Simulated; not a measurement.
# ZrF6Cs2, PBE: a self-consistent calculation at fixed positions

Program: an electronic-structure code (development build), plane waves with its own PAW datasets. The cell is disordered. It was generated, and needn't be a real material.

## Input

Lengths are in Å, energies in eV and positions fractional. Keys for the starting density, mixing and convergence are left out.

```yaml
crystal:
  lattice:
    - [5.143806, 0.705127, 1.064838]
    - [0.36484, 6.8206, -0.512846]
    - [-0.027516, -1.782878, 5.848385]
  atoms:
    - { symbol: Zr, position: [0.727093, 0.604412, 0.69349] }
    - { symbol: F, position: [0.920283, 0.829923, 0.518298] }
    - { symbol: F, position: [0.871409, 0.952609, 0.877634] }
    - { symbol: F, position: [0.518175, 0.486434, 0.993963] }
    - { symbol: F, position: [0.423277, 0.358871, 0.655649] }
    - { symbol: F, position: [0.342367, 0.609084, 0.506911] }
    - { symbol: F, position: [0.55217, 0.336916, 0.361262] }
    - { symbol: Cs, position: [0.038904, 0.355651, 0.0526] }
    - { symbol: Cs, position: [0.38188, 0.941601, 0.320739] }
kpoints:
  mp_grid: { grid: [4, 3, 3], shift: [0.5, 0.0, 0.5] }
magnetization:
  spin_polarized: false
scf:
  occupations: { method: fermi_dirac }
  lower_state_search: "off"
hamiltonian:
  pseudopotentials: { kind: paw }
  xc: pbe
basis:
  ecutwfc: 420
```

## Result

- Free energy: -20372.8164 eV per cell, -2263.6463 eV per atom (its zero depends on the PAW datasets)
- Energy extrapolated to zero smearing: -20372.6665 eV per cell
- Valence electrons: 72
- k-points at the start of the run: 18
- Spin: not polarised

Electrons near each atom are the smooth valence density's integral over a sphere (radii in Å: Zr 1.40, F 0.96, Cs 1.40). The spheres may overlap, only waves up to 11 Å⁻¹ are summed, and the values aren't ionic charges.

| Atom | Electrons |
|---|---|
| Zr 1 | 9.45 |
| F 2 | 6.62 |
| F 3 | 6.61 |
| F 4 | 6.63 |
| F 5 | 6.63 |
| F 6 | 6.61 |
| F 7 | 6.62 |
| Cs 8 | 6.69 |
| Cs 9 | 6.70 |

Long-wave Fourier components of the smooth valence density, as its integral over the cell times exp(-iG·r), in electrons:

| h k l | d, Å | Re | Im |
|---|---|---|---|
| 0 1 0 | 6.195 | -15.2 | 3.59 |
| 0 0 1 | 5.548 | -9.62 | 7.06 |
| 0 1 -1 | 5.314 | 7.74 | -3.09 |
| 1 0 0 | 5.085 | -11.7 | 5.47 |
| 1 1 0 | 4.501 | 11.2 | 9.37 |
| 1 0 1 | 4.266 | -1.69 | 8.14 |
| 1 -1 1 | 3.695 | -0.29 | 26.3 |
| 1 1 -1 | 3.653 | 2.60 | -7.95 |
| 1 -1 0 | 3.533 | 21.5 | -6.11 |
| 0 1 1 | 3.499 | -3.67 | -11.8 |
| 1 0 -1 | 3.383 | 14.4 | 0.76 |
| 1 1 1 | 3.357 | -6.84 | -8.89 |
| 0 2 -1 | 3.325 | 5.30 | -1.45 |
| 0 2 0 | 3.097 | 7.63 | 13.2 |

This state isn't known to be the ground state.
